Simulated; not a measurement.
# Li2Hg2, PBE with spin-orbit coupling: a self-consistent calculation at fixed positions

Program: an electronic-structure code (development build), plane waves with its own PAW datasets. The cell is a known structure type with other elements put in, at an estimated volume, with no exact symmetry. It was generated, and needn't be a real material.

## Input

Lengths are in Å, energies in eV and positions fractional. Keys for the starting density, mixing and convergence are left out.

```yaml
crystal:
  lattice:
    - [3.22132718, -0.08213312, -3.32415821]
    - [0.03332687, 3.33100582, 0.11545999]
    - [3.23816078, 0.14878687, 3.34099281]
  atoms:
    - { symbol: Li, position: [0.014691, 0.03982, 0.012452] }
    - { symbol: Li, position: [0.521159, 0.982218, 0.525094] }
    - { symbol: Hg, position: [0.004771, 0.507232, 0.474823] }
    - { symbol: Hg, position: [0.487619, 0.422962, 0.963548] }
kpoints:
  mp_grid: { grid: [4, 5, 4], shift: [0.0, 0.5, 0.0] }
magnetization:
  noncollinear: true
  spin_orbit: true
scf:
  occupations: { method: gaussian, width: 0.1697 }
hamiltonian:
  pseudopotentials: { kind: paw_fr }
  xc: pbe
basis:
  ecutwfc: 420
```

## Result

- Free energy: -28118.9489 eV per cell, -7029.7372 eV per atom (its zero depends on the PAW datasets)
- Energy extrapolated to zero smearing: -28118.9412 eV per cell
- Valence electrons: 46
- k-points at the start of the run: 42
- Spin: spinor wavefunctions, with every site's spin moment under 0.01 μB

Electrons near each atom are the smooth valence density's integral over a sphere (radii in Å: Li 1.40, Hg 1.40). The spheres may overlap, only waves up to 11 Å⁻¹ are summed, and the values aren't ionic charges.

| Atom | Electrons |
|---|---|
| Li 1 | 2.85 |
| Li 2 | 2.81 |
| Hg 3 | 18.61 |
| Hg 4 | 18.63 |

Long-wave Fourier components of the smooth valence density, as its integral over the cell times exp(-iG·r), in electrons:

| h k l | d, Å | Re | Im |
|---|---|---|---|
| 0 0 1 | 4.644 | -0.20 | 1.31 |
| 1 0 0 | 4.625 | 0.05 | -1.65 |
| 1 0 -1 | 3.327 | -22.7 | 4.60 |
| 0 1 0 | 3.325 | -21.6 | -5.98 |
| 1 0 1 | 3.229 | -22.0 | -6.62 |
| 0 1 1 | 2.787 | 2.70 | -6.84 |
| 1 -1 0 | 2.744 | -0.91 | -4.04 |
| 1 1 0 | 2.657 | -1.80 | 6.24 |
| 0 1 -1 | 2.626 | 0.16 | -5.77 |
| 1 -1 -1 | 2.437 | 21.3 | -7.19 |
| 1 1 1 | 2.340 | 19.4 | 6.70 |
| 0 0 2 | 2.322 | 20.7 | 6.45 |
| 2 0 0 | 2.312 | 21.9 | 0.19 |
| 1 -1 1 | 2.293 | 21.5 | -0.53 |

This state isn't known to be the ground state.
